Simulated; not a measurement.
# Mn10C4, PBE: a self-consistent calculation at fixed positions

Program: an electronic-structure code (development build), plane waves with its own PAW datasets. The cell is disordered. It was generated, and needn't be a real material.

## Input

Lengths are in Å, energies in eV and positions fractional. Keys for the starting density, mixing and convergence are left out.

```yaml
crystal:
  lattice:
    - [5.118904, -0.124453, 0.27472]
    - [-0.537148, 4.736262, 0.298479]
    - [-0.244334, 1.40785, 6.476472]
  atoms:
    - { symbol: Mn, position: [0.453853, 0.580692, 0.03373] }
    - { symbol: Mn, position: [0.597605, 0.16967, 0.285539] }
    - { symbol: Mn, position: [0.517525, 0.22863, 0.623728] }
    - { symbol: Mn, position: [0.338261, 0.669253, 0.445908] }
    - { symbol: Mn, position: [0.351414, 0.107794, 0.975071] }
    - { symbol: Mn, position: [0.140059, 0.221663, 0.276845] }
    - { symbol: Mn, position: [0.062026, 0.710951, 0.857183] }
    - { symbol: Mn, position: [0.018533, 0.276348, 0.73719] }
    - { symbol: Mn, position: [0.787031, 0.969029, 0.042786] }
    - { symbol: Mn, position: [0.811368, 0.735865, 0.413813] }
    - { symbol: C, position: [0.795089, 0.945037, 0.639645] }
    - { symbol: C, position: [0.862306, 0.547161, 0.144596] }
    - { symbol: C, position: [0.870545, 0.315005, 0.459609] }
    - { symbol: C, position: [0.114923, 0.830677, 0.201963] }
kpoints:
  mp_grid: { grid: [4, 4, 3], shift: [0.5, 0.5, 0.0] }
magnetization:
  spin_polarized: false
scf:
  occupations: { method: fermi_dirac }
  lower_state_search: "off"
hamiltonian:
  pseudopotentials: { kind: paw }
  xc: pbe
basis:
  ecutwfc: 420
```

## Result

- Free energy: -39981.1515 eV per cell, -2855.7965 eV per atom (its zero depends on the PAW datasets)
- Energy extrapolated to zero smearing: -39980.7867 eV per cell
- Valence electrons: 166
- k-points at the start of the run: 24
- Spin: not polarised

Electrons near each atom are the smooth valence density's integral over a sphere (radii in Å: Mn 1.40, C 1.06). The spheres may overlap, only waves up to 11 Å⁻¹ are summed, and the values aren't ionic charges.

| Atom | Electrons |
|---|---|
| Mn 1 | 14.80 |
| Mn 2 | 15.39 |
| Mn 3 | 14.94 |
| Mn 4 | 14.68 |
| Mn 5 | 15.20 |
| Mn 6 | 15.11 |
| Mn 7 | 14.79 |
| Mn 8 | 15.09 |
| Mn 9 | 15.27 |
| Mn 10 | 15.38 |
| C 11 | 3.68 |
| C 12 | 3.79 |
| C 13 | 4.02 |
| C 14 | 3.93 |

Long-wave Fourier components of the smooth valence density, as its integral over the cell times exp(-iG·r), in electrons:

| h k l | d, Å | Re | Im |
|---|---|---|---|
| 0 0 1 | 6.367 | 5.38 | -13.2 |
| 1 0 0 | 5.076 | -1.84 | -2.29 |
| 0 1 0 | 4.545 | 9.06 | -10.1 |
| 0 1 1 | 4.313 | 14.3 | -0.04 |
| 1 0 1 | 4.068 | 7.38 | 2.98 |
| 1 0 -1 | 3.877 | -4.94 | -19.2 |
| 1 -1 0 | 3.652 | 4.91 | 1.66 |
| 1 -1 -1 | 3.463 | 2.91 | 9.24 |
| 0 1 -1 | 3.290 | 6.54 | 8.43 |
| 0 0 2 | 3.184 | 9.10 | 11.0 |
| 1 1 0 | 3.171 | -5.56 | 21.6 |
| 1 1 1 | 3.135 | -1.60 | 2.64 |
| 0 1 2 | 3.037 | -22.6 | 29.2 |
| 1 -1 1 | 2.937 | 12.5 | -10.6 |

This state isn't known to be the ground state.
